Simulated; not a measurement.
# K2O2Pt, PBE: a self-consistent calculation at fixed positions

Program: an electronic-structure code (development build), plane waves with its own PAW datasets. The cell is a known structure type with other elements put in, at an estimated volume. It was generated, and needn't be a real material.

## Input

Lengths are in Å, energies in eV and positions fractional. Keys for the starting density, mixing and convergence are left out.

```yaml
crystal:
  lattice:
    - [0.0, 3.579079, 0.0]
    - [5.261326, 0.0, 0.0]
    - [2.630663, 1.789539, -5.501155]
  atoms:
    - { symbol: K, position: [0.32, 0.32, 0.36] }
    - { symbol: K, position: [0.68, 0.68, 0.64] }
    - { symbol: O, position: [0.36, 0.86, 0.28] }
    - { symbol: O, position: [0.64, 0.14, 0.72] }
    - { symbol: Pt, position: [0.0, 0.0, 0.0] }
kpoints:
  mp_grid: { grid: [5, 4, 3], shift: [0.0, 0.5, 0.0] }
magnetization:
  spin_polarized: false
scf:
  occupations: { method: fermi_dirac }
  lower_state_search: "off"
hamiltonian:
  pseudopotentials: { kind: paw }
  xc: pbe
basis:
  ecutwfc: 420
```

## Result

- Free energy: -16732.2682 eV per cell, -3346.4536 eV per atom (its zero depends on the PAW datasets)
- Energy extrapolated to zero smearing: -16732.2637 eV per cell
- Valence electrons: 48
- k-points at the start of the run: 30
- Spin: not polarised

Electrons near each atom are the smooth valence density's integral over a sphere (radii in Å: K 1.40, O 0.95, Pt 1.40). The spheres may overlap, only waves up to 11 Å⁻¹ are summed, and the values aren't ionic charges.

| Atom | Electrons |
|---|---|
| K 1 | 7.89 |
| K 2 | 7.89 |
| O 3 | 5.46 |
| O 4 | 5.46 |
| Pt 5 | 16.54 |

Long-wave Fourier components of the smooth valence density, as its integral over the cell times exp(-iG·r), in electrons:

| h k l | d, Å | Re | Im |
|---|---|---|---|
| 0 0 1 | 5.501 | 3.90 | 0.00 |
| 0 1 0 | 4.747 | 15.6 | 0.00 |
| 0 1 1 | 4.747 | 15.6 | 0.00 |
| 1 0 0 | 3.404 | 1.08 | 0.00 |
| 1 0 1 | 3.404 | 1.08 | 0.00 |
| 0 1 2 | 3.009 | 12.7 | 0.00 |
| 0 1 -1 | 3.009 | 12.7 | 0.00 |
| 1 1 1 | 2.959 | 11.8 | 0.00 |
| 1 -1 0 | 2.959 | 11.8 | 0.00 |
| 0 0 2 | 2.751 | 0.41 | 0.00 |
| 0 2 1 | 2.631 | 25.8 | 0.00 |
| 1 1 2 | 2.606 | 5.35 | 0.00 |
| 1 -1 1 | 2.606 | 5.35 | 0.00 |
| 1 -1 -1 | 2.606 | 5.35 | 0.00 |

This state isn't known to be the ground state.
